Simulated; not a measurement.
# Na2Yb2Se4, r2SCAN: a self-consistent calculation at fixed positions

Program: an electronic-structure code (development build), plane waves with its own PAW datasets. The cell matches entry 8100306 of the Crystallography Open Database, at 1.020 times its volume per atom.

## Input

Lengths are in Å, energies in eV and positions fractional. Keys for the starting density, mixing and convergence are left out.

```yaml
crystal:
  lattice:
    - [2.04214065, -1.17902312, 13.9418082]
    - [-2.04214065, 1.17903319, 6.9709041]
    - [2.04214065, 3.5370895, 0.0]
  atoms:
    - { symbol: Na, position: [0.0, 0.0, 0.0] }
    - { symbol: Na, position: [0.5, 0.0, 0.5] }
    - { symbol: Yb, position: [0.0, 0.5, 0.5], spin: 1.0 }
    - { symbol: Yb, position: [0.5, 0.5, 0.0], spin: 1.0 }
    - { symbol: Se, position: [0.24238, 0.24238, 0.0] }
    - { symbol: Se, position: [0.74238, 0.24238, 0.5] }
    - { symbol: Se, position: [0.25762, 0.75762, 0.5] }
    - { symbol: Se, position: [0.75762, 0.75762, 0.0] }
kpoints:
  mp_grid: { grid: [3, 5, 5], shift: [0.5, 0.0, 0.5] }
magnetization:
  spin_polarized: true
scf:
  occupations: { method: fermi_dirac }
hamiltonian:
  pseudopotentials: { kind: paw }
  xc: r2scan
basis:
  ecutwfc: 500
```

## Result

- Free energy: -52515.5793 eV per cell, -6564.4474 eV per atom (its zero depends on the PAW datasets)
- Energy extrapolated to zero smearing: -52515.4952 eV per cell
- Valence electrons: 130
- k-points at the start of the run: 24
- Spin: collinear
- Total spin moment of the cell: about 1.6 μB

Electrons near each atom are the smooth valence density's integral over a sphere (radii in Å: Na 1.40, Yb 1.40, Se 1.40). The spheres may overlap, only waves up to 11 Å⁻¹ are summed, and the values aren't ionic charges. The spin moments are the program's own, from other spheres that don't overlap.

| Atom | Electrons | Spin moment, μB |
|---|---|---|
| Na 1 | 8.23 | 0.00 |
| Na 2 | 8.23 | 0.00 |
| Yb 3 | 21.89 | 0.65 |
| Yb 4 | 21.89 | 0.65 |
| Se 5 | 15.13 | 0.05 |
| Se 6 | 15.13 | 0.05 |
| Se 7 | 15.13 | 0.05 |
| Se 8 | 15.13 | 0.05 |

Long-wave Fourier components of the smooth valence density, as its integral over the cell times exp(-iG·r), in electrons:

| h k l | d, Å | Re | Im |
|---|---|---|---|
| 2 1 0 | 6.971 | -35.7 | 0.00 |
| 0 1 0 | 3.488 | -19.0 | 0.00 |
| 1 0 1 | 3.488 | -19.0 | 0.00 |
| 1 0 -1 | 3.488 | -19.0 | 0.00 |
| 4 2 0 | 3.486 | 3.45 | 0.00 |
| 2 0 0 | 3.351 | 1.83 | 0.00 |
| 1 1 1 | 3.351 | 1.84 | 0.00 |
| 1 1 -1 | 3.351 | 1.84 | 0.00 |
| 2 2 0 | 2.930 | 87.7 | 0.00 |
| 3 1 1 | 2.930 | 87.6 | 0.00 |
| 3 1 -1 | 2.930 | 87.6 | 0.00 |
| 3 2 1 | 2.701 | -8.16 | 0.00 |
| 3 2 -1 | 2.701 | -8.16 | 0.00 |
| 4 1 0 | 2.701 | -8.16 | 0.00 |

This state isn't known to be the ground state.
